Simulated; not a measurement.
# HgCl, a composed functional: a self-consistent calculation at fixed positions

Program: an electronic-structure code (development build), plane waves with its own PAW datasets. The cell is a known structure type with other elements put in, then strained and with its atoms displaced. It was generated, and needn't be a real material.

## Input

Lengths are in Å, energies in eV and positions fractional. Keys for the starting density, mixing and convergence are left out.

```yaml
crystal:
  lattice:
    - [3.941728, -0.012797, -0.010933]
    - [-0.012797, 3.85639, -0.032733]
    - [-0.010933, -0.032733, 3.740421]
  atoms:
    - { symbol: Hg, position: [0.059587, 0.996874, 0.995846] }
    - { symbol: Cl, position: [0.476033, 0.5314, 0.431328] }
kpoints:
  mp_grid: { grid: [5, 5, 5], shift: [0.5, 0.0, 0.5] }
magnetization:
  spin_polarized: false
scf:
  occupations: { method: cold, width: 0.0561 }
  lower_state_search: "off"
hamiltonian:
  pseudopotentials: { kind: paw }
  xc: { exchange: { rpw86: 0.77, rpbe: 0.23 }, correlation: pbe }
basis:
  ecutwfc: 420
```

## Result

- Free energy: -14971.8488 eV per cell, -7485.9244 eV per atom (its zero depends on the PAW datasets)
- Energy extrapolated to zero smearing: -14971.8490 eV per cell
- Valence electrons: 27
- k-points at the start of the run: 63
- Spin: not polarised

Electrons near each atom are the smooth valence density's integral over a sphere (radii in Å: Hg 1.40, Cl 1.28). The spheres may overlap, only waves up to 11 Å⁻¹ are summed, and the values aren't ionic charges.

| Atom | Electrons |
|---|---|
| Hg 1 | 18.33 |
| Cl 2 | 6.05 |

Long-wave Fourier components of the smooth valence density, as the integral over the cell of the density times exp(-iG·r), in electrons:

| h k l | d, Å | Re | Im |
|---|---|---|---|
| 1 0 0 | 3.942 | 9.26 | -6.16 |
| 0 1 0 | 3.856 | 10.2 | 1.19 |
| 0 0 1 | 3.740 | 10.4 | -1.50 |
| 1 -1 0 | 2.765 | 13.6 | -3.41 |
| 1 1 0 | 2.747 | 13.9 | -4.15 |
| 1 0 -1 | 2.721 | 13.4 | -5.29 |
| 0 1 -1 | 2.708 | 13.8 | -1.82 |
| 1 0 1 | 2.705 | 13.2 | -2.26 |
| 0 1 1 | 2.662 | 14.0 | 1.18 |
| 1 -1 1 | 2.232 | 7.22 | -4.66 |
| 1 1 -1 | 2.232 | 6.84 | -2.54 |
| 1 -1 -1 | 2.215 | 6.44 | -3.56 |
| 1 1 1 | 2.197 | 6.82 | -3.59 |
| 2 0 0 | 1.971 | 6.82 | -4.81 |

This state isn't known to be the ground state.
